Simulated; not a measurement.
# Se4In4Br4, a composed functional: a self-consistent calculation at fixed positions

Program: an electronic-structure code (development build), plane waves with its own PAW datasets. The cell is a known structure type with other elements put in, at an estimated volume. It was generated, and needn't be a real material.

## Input

Lengths are in Å, energies in eV and positions fractional. Keys for the starting density, mixing and convergence are left out.

```yaml
crystal:
  lattice:
    - [7.215114, 0.0, 0.0]
    - [0.0, 7.437948, 0.0]
    - [3.419502, 0.0, 7.257246]
  atoms:
    - { symbol: Se, position: [0.7758, 0.1308, 0.4414] }
    - { symbol: Se, position: [0.7242, 0.6308, 0.0586] }
    - { symbol: Se, position: [0.2242, 0.8692, 0.5586] }
    - { symbol: Se, position: [0.2758, 0.3692, 0.9414] }
    - { symbol: In, position: [0.8575, 0.3006, 0.1181] }
    - { symbol: In, position: [0.6425, 0.8006, 0.3819] }
    - { symbol: In, position: [0.1425, 0.6994, 0.8819] }
    - { symbol: In, position: [0.3575, 0.1994, 0.6181] }
    - { symbol: Br, position: [0.767, 0.1026, 0.9163] }
    - { symbol: Br, position: [0.733, 0.6026, 0.5837] }
    - { symbol: Br, position: [0.233, 0.8974, 0.0837] }
    - { symbol: Br, position: [0.267, 0.3974, 0.4163] }
kpoints:
  mp_grid: { grid: [3, 3, 3], shift: [0.0, 0.5, 0.0] }
magnetization:
  spin_polarized: false
scf:
  occupations: { method: fermi_dirac, width: 0.0156 }
  lower_state_search: "off"
hamiltonian:
  pseudopotentials: { kind: paw }
  xc: { exchange: r2scan, correlation: pbesol }
basis:
  ecutwfc: 500
```

## Result

- Free energy: -55625.6741 eV per cell, -4635.4728 eV per atom (its zero depends on the PAW datasets)
- Energy extrapolated to zero smearing: -55625.6741 eV per cell
- Valence electrons: 144
- k-points at the start of the run: 10
- Spin: not polarised

Electrons near each atom are the smooth valence density's integral over a sphere (radii in Å: Se 1.40, In 1.40, Br 1.40). The spheres may overlap, only waves up to 11 Å⁻¹ are summed, and the values aren't ionic charges.

| Atom | Electrons |
|---|---|
| Se 1 | 14.94 |
| Se 2 | 14.94 |
| Se 3 | 14.94 |
| Se 4 | 14.94 |
| In 5 | 11.31 |
| In 6 | 11.31 |
| In 7 | 11.31 |
| In 8 | 11.31 |
| Br 9 | 6.14 |
| Br 10 | 6.14 |
| Br 11 | 6.14 |
| Br 12 | 6.14 |

Long-wave Fourier components of the smooth valence density, as the integral over the cell of the density times exp(-iG·r), in electrons:

| h k l | d, Å | Re | Im |
|---|---|---|---|
| 1 0 1 | 6.394 | 46.2 | 0.00 |
| 0 1 1 | 5.194 | -30.2 | 0.00 |
| 0 1 -1 | 5.194 | -30.2 | 0.00 |
| 1 1 0 | 4.906 | -0.14 | 0.00 |
| 1 -1 0 | 4.906 | -0.14 | 0.00 |
| 1 1 1 | 4.848 | -22.0 | 0.00 |
| 1 -1 1 | 4.848 | 22.0 | 0.00 |
| 1 0 -1 | 4.067 | -18.0 | 0.00 |
| 0 2 0 | 3.719 | -27.5 | 0.00 |
| 0 0 2 | 3.629 | 46.9 | 0.00 |
| 1 1 -1 | 3.568 | 9.22 | 0.00 |
| 1 -1 -1 | 3.568 | -9.22 | 0.00 |
| 1 1 2 | 3.503 | -36.1 | 0.00 |
| 1 -1 2 | 3.503 | -36.1 | 0.00 |

This state isn't known to be the ground state.
